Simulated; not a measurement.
# Eu3Sb2, r2SCAN: a self-consistent calculation at fixed positions

Program: an electronic-structure code (development build), plane waves with its own PAW datasets. The cell is a known structure type with other elements put in, at an estimated volume. It was generated, and needn't be a real material.

## Input

Lengths are in Å, energies in eV and positions fractional. Keys for the starting density, mixing and convergence are left out.

```yaml
crystal:
  lattice:
    - [5.695498, 0.0, 0.0]
    - [-2.847749, 4.932447, 0.0]
    - [-2.847749, 1.644149, 5.893821]
  atoms:
    - { symbol: Eu, position: [0.0, 0.0, 0.0] }
    - { symbol: Eu, position: [0.399, 0.601, 0.197] }
    - { symbol: Eu, position: [0.601, 0.399, 0.803] }
    - { symbol: Sb, position: [0.7946, 0.2054, 0.3838] }
    - { symbol: Sb, position: [0.2054, 0.7946, 0.6162] }
kpoints:
  mp_grid: { grid: [4, 4, 3], shift: [0.0, 0.0, 0.5] }
magnetization:
  spin_polarized: false
scf:
  occupations: { method: fermi_dirac }
  lower_state_search: "off"
hamiltonian:
  pseudopotentials: { kind: paw }
  xc: r2scan
basis:
  ecutwfc: 500
```

## Result

- Free energy: -39318.2876 eV per cell, -7863.6575 eV per atom (its zero depends on the PAW datasets)
- Energy extrapolated to zero smearing: -39317.9282 eV per cell
- Valence electrons: 81
- k-points at the start of the run: 17
- Spin: not polarised

Electrons near each atom are the smooth valence density's integral over a sphere (radii in Å: Eu 1.40, Sb 1.40). The spheres may overlap, only waves up to 11 Å⁻¹ are summed, and the values aren't ionic charges.

| Atom | Electrons |
|---|---|
| Eu 1 | 14.75 |
| Eu 2 | 14.73 |
| Eu 3 | 14.73 |
| Sb 4 | 13.03 |
| Sb 5 | 13.03 |

Long-wave Fourier components of the smooth valence density, as its integral over the cell times exp(-iG·r), in electrons:

| h k l | d, Å | Re | Im |
|---|---|---|---|
| 0 0 1 | 5.894 | 4.36 | 0.00 |
| 0 1 0 | 4.751 | -1.36 | 0.00 |
| 1 0 0 | 4.751 | -1.36 | 0.00 |
| 1 -1 -1 | 4.751 | -1.36 | 0.00 |
| 1 0 -1 | 4.307 | 0.31 | 0.00 |
| 1 -1 0 | 4.307 | 0.32 | 0.00 |
| 0 1 1 | 4.307 | 0.31 | 0.00 |
| 0 1 -1 | 3.292 | 1.59 | 0.00 |
| 1 0 1 | 3.292 | 1.59 | 0.00 |
| 1 -1 -2 | 3.292 | 1.60 | 0.00 |
| 0 0 2 | 2.947 | -3.54 | 0.00 |
| 0 1 2 | 2.874 | 44.7 | 0.00 |
| 1 0 -2 | 2.874 | 44.7 | 0.00 |
| 1 -1 1 | 2.874 | 44.6 | 0.00 |

A later search on this cell and these settings reached a state 103 meV per atom lower, so the state above isn't the ground state.
